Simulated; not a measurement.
# Nd4Fe4Si8, a composed functional: a self-consistent calculation at fixed positions

Program: an electronic-structure code (development build), plane waves with its own PAW datasets. The cell is a slab in vacuum. It was generated, and needn't be a real material.

## Input

Lengths are in Å, energies in eV and positions fractional. Keys for the starting density, mixing and convergence are left out.

```yaml
crystal:
  lattice:
    - [4.134193, 0.0, 0.0]
    - [0.120438, 4.136618, 0.0]
    - [0.0, 0.0, 32.64500632]
  atoms:
    - { symbol: Nd, position: [0.820078, 0.33692, 0.48353949] }
    - { symbol: Nd, position: [0.774609, 0.812535, 0.73962327] }
    - { symbol: Nd, position: [0.287813, 0.890708, 0.32567194] }
    - { symbol: Nd, position: [0.279767, 0.325874, 0.59187887] }
    - { symbol: Fe, position: [0.756955, 0.887731, 0.41260647] }
    - { symbol: Fe, position: [0.768423, 0.351744, 0.66596651] }
    - { symbol: Fe, position: [0.240156, 0.422361, 0.40041196] }
    - { symbol: Fe, position: [0.260476, 0.844729, 0.66983581] }
    - { symbol: Si, position: [0.723889, 0.425243, 0.30243195] }
    - { symbol: Si, position: [0.766226, 0.833706, 0.55826221] }
    - { symbol: Si, position: [0.268324, 0.468363, 0.26037673] }
    - { symbol: Si, position: [0.236931, 0.845676, 0.5153859] }
    - { symbol: Si, position: [0.78713, 0.38415, 0.37692365] }
    - { symbol: Si, position: [0.786199, 0.796184, 0.62823397] }
    - { symbol: Si, position: [0.295631, 0.895136, 0.44664709] }
    - { symbol: Si, position: [0.270676, 0.28961, 0.71105262] }
kpoints:
  mp_grid: { grid: [4, 4, 1], shift: [0.0, 0.0, 0.0] }
magnetization:
  spin_polarized: false
scf:
  occupations: { method: gaussian, width: 0.1314 }
  lower_state_search: "off"
hamiltonian:
  pseudopotentials: { kind: paw }
  xc: { exchange: { rpbe: 0.63, pbe: 0.37 }, correlation: pbesol }
efield:
  axis: 3
  dipole_correction: true
basis:
  ecutwfc: 420
```

## Result

- Free energy: -52464.6651 eV per cell, -3279.0416 eV per atom (its zero depends on the PAW datasets)
- Energy extrapolated to zero smearing: -52464.3042 eV per cell
- Valence electrons: 152
- k-points at the start of the run: 10
- Spin: not polarised

Electrons near each atom are the smooth valence density's integral over a sphere (radii in Å: Nd 1.40, Fe 1.40, Si 1.40). The spheres may overlap, only waves up to 11 Å⁻¹ are summed, and the values aren't ionic charges.

| Atom | Electrons |
|---|---|
| Nd 1 | 11.60 |
| Nd 2 | 11.55 |
| Nd 3 | 11.60 |
| Nd 4 | 11.55 |
| Fe 5 | 15.92 |
| Fe 6 | 15.75 |
| Fe 7 | 15.96 |
| Fe 8 | 15.75 |
| Si 9 | 3.47 |
| Si 10 | 3.52 |
| Si 11 | 3.12 |
| Si 12 | 3.57 |
| Si 13 | 3.97 |
| Si 14 | 3.72 |
| Si 15 | 3.73 |
| Si 16 | 3.45 |

Long-wave Fourier components of the smooth valence density, as the integral over the cell of the density times exp(-iG·r), in electrons:

| h k l | d, Å | Re | Im |
|---|---|---|---|
| 0 0 1 | 32.645 | -94.5 | 14.5 |
| 0 0 2 | 16.323 | -7.30 | 1.64 |
| 0 0 3 | 10.882 | 46.5 | -29.3 |
| 0 0 4 | 8.161 | -21.1 | 33.5 |
| 0 0 5 | 6.529 | -2.37 | -15.0 |
| 0 0 6 | 5.441 | -0.49 | -3.78 |
| 0 0 7 | 4.664 | 7.63 | 16.0 |
| 0 1 0 | 4.137 | -1.97 | 2.92 |
| 1 0 0 | 4.132 | 3.42 | -0.76 |
| 0 1 1 | 4.104 | 2.77 | 6.16 |
| 0 1 -1 | 4.104 | 5.00 | 3.53 |
| 1 0 1 | 4.100 | -14.1 | 3.33 |
| 1 0 -1 | 4.100 | 7.34 | -1.33 |
| 0 0 8 | 4.081 | -8.06 | -23.1 |

This state isn't known to be the ground state. Spin polarisation was switched off, and a magnetic state may lie much lower.
